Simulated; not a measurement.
# NdRh2Ge2, PBE: a self-consistent calculation at fixed positions

Program: an electronic-structure code (development build), plane waves with its own PAW datasets. The cell matches entry 1526433 of the Crystallography Open Database, at 1.019 times its volume per atom.

## Input

Lengths are in Å, energies in eV and positions fractional. Keys for the starting density, mixing and convergence are left out.

```yaml
crystal:
  lattice:
    - [0.0, 4.179488, 0.0]
    - [4.179488, 0.0, 0.0]
    - [2.089744, 2.089744, -5.214548]
  atoms:
    - { symbol: Nd, position: [0.0, 0.0, 0.0] }
    - { symbol: Rh, position: [0.75, 0.25, 0.5] }
    - { symbol: Rh, position: [0.25, 0.75, 0.5] }
    - { symbol: Ge, position: [0.3755, 0.3755, 0.249] }
    - { symbol: Ge, position: [0.6245, 0.6245, 0.751] }
kpoints:
  mp_grid: { grid: [5, 5, 4], shift: [0.0, 0.0, 0.5] }
magnetization:
  spin_polarized: false
scf:
  occupations: { method: fermi_dirac }
  lower_state_search: "off"
hamiltonian:
  pseudopotentials: { kind: paw }
  xc: pbe
basis:
  ecutwfc: 420
```

## Result

- Free energy: -28729.5373 eV per cell, -5745.9075 eV per atom (its zero depends on the PAW datasets)
- Energy extrapolated to zero smearing: -28729.2112 eV per cell
- Valence electrons: 76
- k-points at the start of the run: 30
- Spin: not polarised

Electrons near each atom are the smooth valence density's integral over a sphere (radii in Å: Nd 1.40, Rh 1.40, Ge 1.40). The spheres may overlap, only waves up to 11 Å⁻¹ are summed, and the values aren't ionic charges.

| Atom | Electrons |
|---|---|
| Nd 1 | 11.50 |
| Rh 2 | 16.45 |
| Rh 3 | 16.45 |
| Ge 4 | 13.38 |
| Ge 5 | 13.38 |

Long-wave Fourier components of the smooth valence density, as its integral over the cell times exp(-iG·r), in electrons:

| h k l | d, Å | Re | Im |
|---|---|---|---|
| 0 0 1 | 5.215 | -18.3 | 0.00 |
| 0 1 0 | 3.880 | -7.00 | 0.00 |
| 0 1 1 | 3.880 | -7.00 | 0.00 |
| 1 0 0 | 3.880 | -7.00 | 0.00 |
| 1 0 1 | 3.880 | -7.00 | 0.00 |
| 1 1 1 | 2.955 | 4.34 | 0.00 |
| 1 -1 0 | 2.955 | 4.34 | 0.00 |
| 0 1 2 | 2.673 | 18.2 | 0.00 |
| 0 1 -1 | 2.673 | 18.2 | 0.00 |
| 1 0 2 | 2.673 | 18.2 | 0.00 |
| 1 0 -1 | 2.673 | 18.2 | 0.00 |
| 0 0 2 | 2.607 | 6.17 | 0.00 |
| 1 1 0 | 2.571 | 23.8 | 0.00 |
| 1 1 2 | 2.571 | 23.8 | 0.00 |

This state isn't known to be the ground state.
